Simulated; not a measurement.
# AuCoO2, PBE +U: a self-consistent calculation at fixed positions

Program: an electronic-structure code (development build), plane waves with its own PAW datasets. The cell is a known structure type with other elements put in, then strained and with its atoms displaced. It was generated, and needn't be a real material.

## Input

Lengths are in Å, energies in eV and positions fractional. Keys for the starting density, mixing and convergence are left out.

```yaml
crystal:
  lattice:
    - [1.53988, 2.653487, 0.006607]
    - [-1.464898, 2.610196, -0.012356]
    - [0.014731, -1.761515, 6.386247]
  atoms:
    - { symbol: Au, position: [0.924384, 0.032371, 0.008814] }
    - { symbol: Co, position: [0.455222, 0.52403, 0.530159] }
    - { symbol: O, position: [0.186769, 0.03418, 0.280341] }
    - { symbol: O, position: [0.784072, 0.880908, 0.664245] }
kpoints:
  mp_grid: { grid: [7, 7, 3], shift: [0.5, 0.0, 0.5] }
magnetization:
  spin_polarized: true
scf:
  occupations: { method: gaussian, width: 0.011 }
hamiltonian:
  pseudopotentials: { kind: paw }
  xc: pbe
  hubbard:
    projectors: all-electron-ortho-atomic
    sites: [{ species: Co, l: d, u: 4.46, j: 0.72 }]
basis:
  ecutwfc: 420
```

## Result

- Free energy: -19404.8232 eV per cell, -4851.2058 eV per atom (its zero depends on the PAW datasets)
- Energy extrapolated to zero smearing: -19404.8231 eV per cell
- Valence electrons: 48
- k-points at the start of the run: 74
- Spin: collinear
- Total spin moment of the cell: about 2.3 μB

Electrons near each atom are the smooth valence density's integral over a sphere (radii in Å: Au 1.40, Co 1.39, O 0.95). The spheres may overlap, only waves up to 11 Å⁻¹ are summed, and the values aren't ionic charges. The spin moments are the program's own, from other spheres that don't overlap.

| Atom | Electrons | Spin moment, μB |
|---|---|---|
| Au 1 | 18.11 | -0.08 |
| Co 2 | 16.78 | 2.24 |
| O 3 | 5.68 | -0.19 |
| O 4 | 5.73 | 0.05 |

Eigenvalues of the Hubbard occupation matrices (spin up; spin down):

- Co 2 3d: 0.92 0.98 0.99 0.99 1.00; 0.06 0.13 0.19 0.98 0.99

Long-wave Fourier components of the smooth valence density, as its integral over the cell times exp(-iG·r), in electrons:

| h k l | d, Å | Re | Im |
|---|---|---|---|
| 0 0 1 | 6.384 | -2.48 | 1.30 |
| 0 0 2 | 3.192 | 17.6 | -8.43 |
| 1 0 0 | 2.620 | 0.31 | 1.69 |
| 1 1 -1 | 2.607 | 6.32 | 1.02 |
| 0 1 0 | 2.550 | 5.08 | 1.60 |
| 1 0 -1 | 2.540 | 24.6 | 9.52 |
| 1 1 0 | 2.535 | 19.3 | 3.66 |
| 0 1 -1 | 2.496 | 21.6 | -0.94 |
| 1 0 1 | 2.322 | 11.9 | 2.69 |
| 1 1 -2 | 2.308 | 13.7 | 8.41 |
| 0 1 1 | 2.258 | 13.4 | -7.91 |
| 1 1 1 | 2.166 | -7.21 | -0.58 |
| 1 0 -2 | 2.165 | -6.93 | -0.44 |
| 0 1 -2 | 2.150 | -8.31 | -2.50 |

This state isn't known to be the ground state.
